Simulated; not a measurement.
# F4O5K2, PBE: a self-consistent calculation at fixed positions

Program: an electronic-structure code (development build), plane waves with its own PAW datasets. The cell is a crystal's, with a point defect. It was generated, and needn't be a real material.

## Input

Lengths are in Å, energies in eV and positions fractional. Keys for the starting density, mixing and convergence are left out.

```yaml
crystal:
  lattice:
    - [2.504171, -5.391205, -3.343263]
    - [-0.005544, 2.057585, -3.338064]
    - [6.35783, -0.041029, -0.014904]
  atoms:
    - { symbol: F, position: [0.14872, 0.530235, 0.03827] }
    - { symbol: F, position: [0.647975, 0.00061, 0.060177] }
    - { symbol: F, position: [0.353833, 0.009193, 0.961719] }
    - { symbol: F, position: [0.856494, 0.503662, 0.923571] }
    - { symbol: O, position: [0.419251, 0.506187, 0.316355] }
    - { symbol: O, position: [0.114675, 0.98099, 0.733809] }
    - { symbol: O, position: [0.608907, 0.499391, 0.671973] }
    - { symbol: K, position: [0.018966, 0.522289, 0.464248] }
    - { symbol: K, position: [0.494045, 0.984986, 0.516793] }
    - { symbol: O, position: [0.993483, 0.98582, 0.004291] }
    - { symbol: O, position: [0.496274, 0.540251, 0.003647] }
kpoints:
  mp_grid: { grid: [3, 5, 3], shift: [0.0, 0.0, 0.5] }
magnetization:
  spin_polarized: true
scf:
  occupations: { method: fermi_dirac, width: 0.0554 }
hamiltonian:
  pseudopotentials: { kind: paw }
  xc: pbe
total_charge: 2
basis:
  ecutwfc: 420
```

## Result

- Free energy: -9121.9615 eV per cell, -829.2692 eV per atom (its zero depends on the PAW datasets)
- Energy extrapolated to zero smearing: -9121.9166 eV per cell
- Valence electrons: 74
- k-points at the start of the run: 23
- Spin: collinear
- Total spin moment of the cell: about 7.4 μB

Electrons near each atom are the smooth valence density's integral over a sphere (radii in Å: F 0.96, O 0.95, K 1.40). The spheres may overlap, only waves up to 11 Å⁻¹ are summed, and the values aren't ionic charges. The spin moments are the program's own, from other spheres that don't overlap.

| Atom | Electrons | Spin moment, μB |
|---|---|---|
| F 1 | 6.34 | 0.83 |
| F 2 | 6.32 | 0.81 |
| F 3 | 6.31 | 0.88 |
| F 4 | 6.29 | 0.92 |
| O 5 | 5.10 | -1.24 |
| O 6 | 5.18 | 0.71 |
| O 7 | 5.07 | 1.51 |
| K 8 | 7.83 | 0.00 |
| K 9 | 7.91 | 0.01 |
| O 10 | 5.06 | 1.03 |
| O 11 | 4.96 | 1.25 |

Long-wave Fourier components of the smooth valence density, as its integral over the cell times exp(-iG·r), in electrons:

| h k l | d, Å | Re | Im |
|---|---|---|---|
| 1 0 0 | 6.327 | -4.92 | -4.01 |
| 0 0 1 | 5.898 | 15.4 | 4.68 |
| 1 0 1 | 5.446 | 1.08 | 3.97 |
| 0 1 0 | 3.921 | -4.74 | 4.67 |
| 1 0 -1 | 3.682 | 5.19 | -3.22 |
| 2 0 1 | 3.359 | -4.95 | 0.72 |
| 1 1 0 | 3.338 | -4.14 | -2.00 |
| 1 -1 0 | 3.328 | -6.32 | -3.46 |
| 0 1 -1 | 3.271 | 3.74 | -3.46 |
| 0 1 1 | 3.260 | 3.85 | 5.21 |
| 1 -1 1 | 3.183 | 15.8 | 3.72 |
| 1 1 1 | 3.181 | 15.9 | 3.46 |
| 2 0 0 | 3.163 | 16.7 | -5.13 |
| 1 0 2 | 3.163 | 3.17 | 4.45 |

This state isn't known to be the ground state.
